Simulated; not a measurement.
# AuIn, PBE: a self-consistent calculation at fixed positions

Program: an electronic-structure code (development build), plane waves with its own PAW datasets. The cell is a known structure type with other elements put in, then strained and with its atoms displaced. It was generated, and needn't be a real material.

## Input

Lengths are in Å, energies in eV and positions fractional. Keys for the starting density, mixing and convergence are left out.

```yaml
crystal:
  lattice:
    - [3.485737, 0.006804, 0.005919]
    - [0.006804, 3.496896, 0.001153]
    - [0.005919, 0.001153, 3.510169]
  atoms:
    - { symbol: Au, position: [0.017747, 0.039313, 0.006732] }
    - { symbol: In, position: [0.495791, 0.505862, 0.461309] }
kpoints:
  mp_grid: { grid: [5, 5, 5], shift: [0.0, 0.5, 0.0] }
magnetization:
  spin_polarized: false
scf:
  occupations: { method: fermi_dirac }
  lower_state_search: "off"
hamiltonian:
  pseudopotentials: { kind: paw }
  xc: pbe
basis:
  ecutwfc: 420
```

## Result

- Free energy: -18747.3549 eV per cell, -9373.6774 eV per atom (its zero depends on the PAW datasets)
- Energy extrapolated to zero smearing: -18747.3439 eV per cell
- Valence electrons: 32
- k-points at the start of the run: 63
- Spin: not polarised

Electrons near each atom are the smooth valence density's integral over a sphere (radii in Å: Au 1.40, In 1.40). The spheres may overlap, only waves up to 11 Å⁻¹ are summed, and the values aren't ionic charges.

| Atom | Electrons |
|---|---|
| Au 1 | 17.80 |
| In 2 | 11.39 |

Long-wave Fourier components of the smooth valence density, as its integral over the cell times exp(-iG·r), in electrons:

| h k l | d, Å | Re | Im |
|---|---|---|---|
| 0 0 1 | 3.510 | 4.96 | -2.62 |
| 0 1 0 | 3.497 | 4.32 | -2.93 |
| 1 0 0 | 3.486 | 4.62 | -1.70 |
| 0 1 1 | 2.478 | 15.3 | -1.48 |
| 1 0 1 | 2.478 | 15.5 | 0.17 |
| 0 1 -1 | 2.477 | 15.4 | -3.66 |
| 1 1 0 | 2.474 | 15.2 | -3.44 |
| 1 0 -1 | 2.469 | 15.6 | -1.99 |
| 1 -1 0 | 2.464 | 15.6 | 1.68 |
| 1 1 1 | 2.025 | 1.89 | -3.92 |
| 1 1 -1 | 2.019 | 2.12 | -1.01 |
| 1 -1 1 | 2.018 | 2.51 | -0.79 |
| 1 -1 -1 | 2.015 | 2.27 | 2.12 |
| 0 0 2 | 1.755 | 8.90 | 1.34 |

This state isn't known to be the ground state.
